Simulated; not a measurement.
# In6Yb2, PBE: a self-consistent calculation at fixed positions

Program: an electronic-structure code (development build), plane waves with its own PAW datasets. The cell matches entry 1537967 of the Crystallography Open Database, at 1.001 times its volume per atom.

## Input

Lengths are in Å, energies in eV and positions fractional. Keys for the starting density, mixing and convergence are left out.

```yaml
crystal:
  lattice:
    - [4.61215864, 0.0, 0.0]
    - [0.0, 4.61215864, 0.0]
    - [0.0, 0.0, 9.22431728]
  atoms:
    - { symbol: In, position: [0.0, 0.5, 0.25] }
    - { symbol: In, position: [0.0, 0.5, 0.75] }
    - { symbol: In, position: [0.5, 0.0, 0.25] }
    - { symbol: In, position: [0.5, 0.0, 0.75] }
    - { symbol: In, position: [0.5, 0.5, 0.0] }
    - { symbol: In, position: [0.5, 0.5, 0.5] }
    - { symbol: Yb, position: [0.0, 0.0, 0.0] }
    - { symbol: Yb, position: [0.0, 0.0, 0.5] }
kpoints:
  mp_grid: { grid: [4, 4, 2], shift: [0.0, 0.0, 0.0] }
magnetization:
  spin_polarized: true
scf:
  occupations: { method: fermi_dirac }
hamiltonian:
  pseudopotentials: { kind: paw }
  xc: pbe
basis:
  ecutwfc: 420
```

## Result

- Free energy: -61180.1302 eV per cell, -7647.5163 eV per atom (its zero depends on the PAW datasets)
- Energy extrapolated to zero smearing: -61180.0020 eV per cell
- Valence electrons: 126
- k-points at the start of the run: 12
- Spin: collinear, with every site's spin moment under 0.01 μB

Electrons near each atom are the smooth valence density's integral over a sphere (radii in Å: In 1.40, Yb 1.40). The spheres may overlap, only waves up to 11 Å⁻¹ are summed, and the values aren't ionic charges.

| Atom | Electrons |
|---|---|
| In 1 | 11.47 |
| In 2 | 11.47 |
| In 3 | 11.47 |
| In 4 | 11.47 |
| In 5 | 11.47 |
| In 6 | 11.47 |
| Yb 7 | 22.05 |
| Yb 8 | 22.05 |

Long-wave Fourier components of the smooth valence density, as its integral over the cell times exp(-iG·r), in electrons:

| h k l | d, Å | Re | Im |
|---|---|---|---|
| 0 0 2 | 4.612 | 19.8 | 0.00 |
| 0 1 0 | 4.612 | 19.8 | 0.00 |
| 1 0 0 | 4.612 | 19.8 | 0.00 |
| 0 1 2 | 3.261 | 18.1 | 0.00 |
| 0 1 -2 | 3.261 | 18.1 | 0.00 |
| 1 0 2 | 3.261 | 18.1 | 0.00 |
| 1 0 -2 | 3.261 | 18.1 | 0.00 |
| 1 1 0 | 3.261 | 18.1 | 0.00 |
| 1 -1 0 | 3.261 | 18.1 | 0.00 |
| 1 1 2 | 2.663 | 70.6 | 0.00 |
| 1 1 -2 | 2.663 | 70.6 | 0.00 |
| 1 -1 2 | 2.663 | 70.6 | 0.00 |
| 1 -1 -2 | 2.663 | 70.6 | 0.00 |
| 0 0 4 | 2.306 | 61.5 | 0.00 |

This state isn't known to be the ground state.
